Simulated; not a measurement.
# H4Pt6, a composed functional: a self-consistent calculation at fixed positions

Program: an electronic-structure code (development build), plane waves with its own PAW datasets. The cell is a known structure type with other elements put in, at an estimated volume. It was generated, and needn't be a real material.

## Input

Lengths are in Å, energies in eV and positions fractional. Keys for the starting density, mixing and convergence are left out.

```yaml
crystal:
  lattice:
    - [0.0, 3.073512, 0.0]
    - [6.180217, -1.536756, 0.0]
    - [1.402607, 0.0, -5.697509]
  atoms:
    - { symbol: H, position: [0.0905, 0.181, 0.2054] }
    - { symbol: H, position: [0.9095, 0.819, 0.7946] }
    - { symbol: H, position: [0.65866, 0.31732, 0.68598] }
    - { symbol: H, position: [0.34134, 0.68268, 0.31402] }
    - { symbol: Pt, position: [0.1645, 0.329, 0.8902] }
    - { symbol: Pt, position: [0.8355, 0.671, 0.1098] }
    - { symbol: Pt, position: [0.1733, 0.3466, 0.4368] }
    - { symbol: Pt, position: [0.8267, 0.6534, 0.5632] }
    - { symbol: Pt, position: [0.4959, 0.9918, 0.7434] }
    - { symbol: Pt, position: [0.5041, 0.0082, 0.2566] }
kpoints:
  mp_grid: { grid: [6, 3, 3], shift: [0.5, 0.5, 0.0] }
magnetization:
  spin_polarized: false
scf:
  occupations: { method: gaussian, width: 0.1756 }
  lower_state_search: "off"
hamiltonian:
  pseudopotentials: { kind: paw }
  xc:
    exchange: { pbe: { weight: 1.0, kappa: 0.773, mu: 0.2192 } }
    correlation: pbesol
basis:
  ecutwfc: 420
```

## Result

- Free energy: -75283.3220 eV per cell, -7528.3322 eV per atom (its zero depends on the PAW datasets)
- Energy extrapolated to zero smearing: -75283.2808 eV per cell
- Valence electrons: 112
- k-points at the start of the run: 27
- Spin: not polarised

Electrons near each atom are the smooth valence density's integral over a sphere (radii in Å: H 0.66, Pt 1.40). The spheres may overlap, only waves up to 11 Å⁻¹ are summed, and the values aren't ionic charges.

| Atom | Electrons |
|---|---|
| H 1 | 0.72 |
| H 2 | 0.72 |
| H 3 | 0.64 |
| H 4 | 0.64 |
| Pt 5 | 17.01 |
| Pt 6 | 17.01 |
| Pt 7 | 17.12 |
| Pt 8 | 17.12 |
| Pt 9 | 17.00 |
| Pt 10 | 17.00 |

Long-wave Fourier components of the smooth valence density, as its integral over the cell times exp(-iG·r), in electrons:

| h k l | d, Å | Re | Im |
|---|---|---|---|
| 0 1 0 | 6.001 | -1.46 | 0.00 |
| 0 0 1 | 5.697 | -6.11 | 0.00 |
| 0 1 1 | 4.736 | 9.28 | 0.00 |
| 0 1 -1 | 3.712 | -1.43 | 0.00 |
| 0 2 0 | 3.001 | 0.63 | 0.00 |
| 1 0 0 | 2.977 | -0.15 | 0.00 |
| 1 -1 0 | 2.977 | -0.15 | 0.00 |
| 0 2 1 | 2.963 | -10.5 | 0.00 |
| 0 1 2 | 2.851 | -1.98 | 0.00 |
| 0 0 2 | 2.849 | -3.92 | 0.00 |
| 1 0 1 | 2.705 | 3.80 | 0.00 |
| 1 -1 -1 | 2.705 | 3.80 | 0.00 |
| 1 0 -1 | 2.577 | -2.31 | 0.00 |
| 1 -1 1 | 2.577 | -2.31 | 0.00 |

This state isn't known to be the ground state.
